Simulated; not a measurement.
# Sr2Sn2I2, PBE: a self-consistent calculation at fixed positions

Program: an electronic-structure code (development build), plane waves with its own PAW datasets. The cell is a known structure type with other elements put in, then strained and with its atoms displaced. It was generated, and needn't be a real material.

## Input

Lengths are in Å, energies in eV and positions fractional. Keys for the starting density, mixing and convergence are left out.

```yaml
crystal:
  lattice:
    - [4.710128, -0.000421, 0.019668]
    - [-0.000421, 4.707483, 0.036848]
    - [0.038022, 0.071235, 9.121852]
  atoms:
    - { symbol: Sr, position: [0.957484, 0.486182, 0.196895] }
    - { symbol: Sr, position: [0.496991, 0.958367, 0.791461] }
    - { symbol: Sn, position: [0.989352, 0.974641, 0.00536] }
    - { symbol: Sn, position: [0.501219, 0.506573, 0.011591] }
    - { symbol: I, position: [0.068401, 0.547091, 0.681347] }
    - { symbol: I, position: [0.493736, 0.993408, 0.279877] }
kpoints:
  mp_grid: { grid: [4, 4, 2], shift: [0.0, 0.5, 0.5] }
magnetization:
  spin_polarized: false
scf:
  occupations: { method: fermi_dirac }
  lower_state_search: "off"
hamiltonian:
  pseudopotentials: { kind: paw }
  xc: pbe
basis:
  ecutwfc: 420
```

## Result

- Free energy: -34164.1589 eV per cell, -5694.0265 eV per atom (its zero depends on the PAW datasets)
- Energy extrapolated to zero smearing: -34164.0675 eV per cell
- Valence electrons: 82
- k-points at the start of the run: 16
- Spin: not polarised

Electrons near each atom are the smooth valence density's integral over a sphere (radii in Å: Sr 1.40, Sn 1.40, I 1.40). The spheres may overlap, only waves up to 11 Å⁻¹ are summed, and the values aren't ionic charges.

| Atom | Electrons |
|---|---|
| Sr 1 | 8.28 |
| Sr 2 | 8.18 |
| Sn 3 | 12.39 |
| Sn 4 | 12.41 |
| I 5 | 15.13 |
| I 6 | 15.12 |

Long-wave Fourier components of the smooth valence density, as its integral over the cell times exp(-iG·r), in electrons:

| h k l | d, Å | Re | Im |
|---|---|---|---|
| 0 0 1 | 9.121 | 21.7 | -2.37 |
| 1 0 0 | 4.710 | -1.42 | -3.68 |
| 0 1 0 | 4.707 | 0.18 | 7.92 |
| 0 0 2 | 4.560 | -10.6 | -8.33 |
| 0 1 1 | 4.210 | -2.81 | -10.7 |
| 1 0 1 | 4.199 | 4.04 | 15.3 |
| 1 0 -1 | 4.171 | -8.18 | -7.93 |
| 0 1 -1 | 4.157 | 6.99 | 11.9 |
| 1 -1 0 | 3.330 | -14.3 | 1.29 |
| 1 1 0 | 3.329 | -11.4 | 4.72 |
| 0 1 2 | 3.301 | -2.17 | 16.9 |
| 1 0 2 | 3.290 | 1.91 | -13.5 |
| 1 0 -2 | 3.263 | 6.64 | 19.5 |
| 0 1 -2 | 3.250 | -5.11 | -19.7 |

This state isn't known to be the ground state.
